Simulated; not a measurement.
# Co2Rh2As2, PBE: a self-consistent calculation at fixed positions

Program: an electronic-structure code (development build), plane waves with its own PAW datasets. The cell is a known structure type with other elements put in, then strained and with its atoms displaced. It was generated, and needn't be a real material.

## Input

Lengths are in Å, energies in eV and positions fractional. Keys for the starting density, mixing and convergence are left out.

```yaml
crystal:
  lattice:
    - [3.478823, 0.000747, -0.000146]
    - [0.000747, 3.480124, 0.002201]
    - [-0.000253, 0.003819, 6.040867]
  atoms:
    - { symbol: Co, position: [0.745982, 0.224287, 0.003981] }
    - { symbol: Co, position: [0.244576, 0.764241, 0.000483] }
    - { symbol: Rh, position: [0.255883, 0.244297, 0.352791] }
    - { symbol: Rh, position: [0.759529, 0.733023, 0.646465] }
    - { symbol: As, position: [0.234235, 0.251635, 0.747996] }
    - { symbol: As, position: [0.739588, 0.735078, 0.251189] }
kpoints:
  mp_grid: { grid: [5, 5, 3], shift: [0.0, 0.0, 0.5] }
magnetization:
  spin_polarized: false
scf:
  occupations: { method: fermi_dirac }
  lower_state_search: "off"
hamiltonian:
  pseudopotentials: { kind: paw }
  xc: pbe
basis:
  ecutwfc: 420
```

## Result

- Free energy: -32771.5634 eV per cell, -5461.9272 eV per atom (its zero depends on the PAW datasets)
- Energy extrapolated to zero smearing: -32771.4732 eV per cell
- Valence electrons: 98
- k-points at the start of the run: 38
- Spin: not polarised

Electrons near each atom are the smooth valence density's integral over a sphere (radii in Å: Co 1.39, Rh 1.40, As 1.40). The spheres may overlap, only waves up to 11 Å⁻¹ are summed, and the values aren't ionic charges.

| Atom | Electrons |
|---|---|
| Co 1 | 17.53 |
| Co 2 | 17.53 |
| Rh 3 | 16.57 |
| Rh 4 | 16.56 |
| As 5 | 14.88 |
| As 6 | 14.91 |

Long-wave Fourier components of the smooth valence density, as its integral over the cell times exp(-iG·r), in electrons:

| h k l | d, Å | Re | Im |
|---|---|---|---|
| 0 0 1 | 6.041 | 12.9 | -0.48 |
| 0 1 0 | 3.480 | 1.41 | 0.01 |
| 1 0 0 | 3.479 | 0.77 | 0.02 |
| 0 0 2 | 3.020 | -0.57 | -0.85 |
| 0 1 1 | 3.017 | 6.33 | -0.28 |
| 1 0 -1 | 3.015 | -3.20 | -2.49 |
| 1 0 1 | 3.015 | 3.11 | 2.53 |
| 0 1 -1 | 3.014 | 1.02 | 0.61 |
| 1 1 0 | 2.461 | -12.5 | -1.08 |
| 1 -1 0 | 2.460 | 12.5 | -1.27 |
| 0 1 2 | 2.283 | 18.4 | 1.24 |
| 1 0 -2 | 2.281 | -15.9 | 0.82 |
| 1 0 2 | 2.281 | 15.5 | -0.75 |
| 1 1 1 | 2.280 | 30.7 | 1.28 |

This state isn't known to be the ground state.
